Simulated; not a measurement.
# Au3Cu, r2SCAN: a self-consistent calculation at fixed positions

Program: an electronic-structure code (development build), plane waves with its own PAW datasets. The cell is strained, with displaced atoms. It was generated, and needn't be a real material.

## Input

Lengths are in Å, energies in eV and positions fractional. Keys for the starting density, mixing and convergence are left out.

```yaml
crystal:
  lattice:
    - [4.076568, -0.001305, 0.016393]
    - [-0.001305, 4.006397, -0.048959]
    - [0.016393, -0.048959, 3.899006]
  atoms:
    - { symbol: Au, position: [0.004833, 0.497733, 0.492477] }
    - { symbol: Au, position: [0.495583, 0.004868, 0.500822] }
    - { symbol: Au, position: [0.505794, 0.502168, 0.008012] }
    - { symbol: Cu, position: [0.988539, 0.99118, 0.014338] }
kpoints:
  mp_grid: { grid: [5, 5, 5], shift: [0.5, 0.5, 0.0] }
magnetization:
  spin_polarized: false
scf:
  occupations: { method: fermi_dirac }
  lower_state_search: "off"
hamiltonian:
  pseudopotentials: { kind: paw }
  xc: r2scan
basis:
  ecutwfc: 500
```

## Result

- Free energy: -46121.8376 eV per cell, -11530.4594 eV per atom (its zero depends on the PAW datasets)
- Energy extrapolated to zero smearing: -46121.8242 eV per cell
- Valence electrons: 76
- k-points at the start of the run: 63
- Spin: not polarised

Electrons near each atom are the smooth valence density's integral over a sphere (radii in Å: Au 1.40, Cu 1.40). The spheres may overlap, only waves up to 11 Å⁻¹ are summed, and the values aren't ionic charges.

| Atom | Electrons |
|---|---|
| Au 1 | 17.91 |
| Au 2 | 17.93 |
| Au 3 | 17.95 |
| Cu 4 | 18.41 |

Long-wave Fourier components of the smooth valence density, as its integral over the cell times exp(-iG·r), in electrons:

| h k l | d, Å | Re | Im |
|---|---|---|---|
| 1 0 0 | 4.077 | 1.79 | 0.86 |
| 0 1 0 | 4.005 | 1.85 | 0.45 |
| 0 0 1 | 3.898 | 1.89 | -2.76 |
| 1 -1 0 | 2.858 | 3.06 | -0.17 |
| 1 1 0 | 2.856 | 2.91 | 1.47 |
| 1 0 1 | 2.829 | 3.12 | 0.77 |
| 0 1 -1 | 2.829 | 2.93 | 1.57 |
| 1 0 -1 | 2.806 | 2.95 | 3.36 |
| 0 1 1 | 2.760 | 3.17 | 1.26 |
| 1 -1 1 | 2.331 | 39.3 | -1.09 |
| 1 1 -1 | 2.317 | 38.8 | 2.20 |
| 1 1 1 | 2.291 | 38.6 | -0.20 |
| 1 -1 -1 | 2.279 | 38.3 | 1.33 |
| 2 0 0 | 2.038 | 33.3 | 1.10 |

This state isn't known to be the ground state.
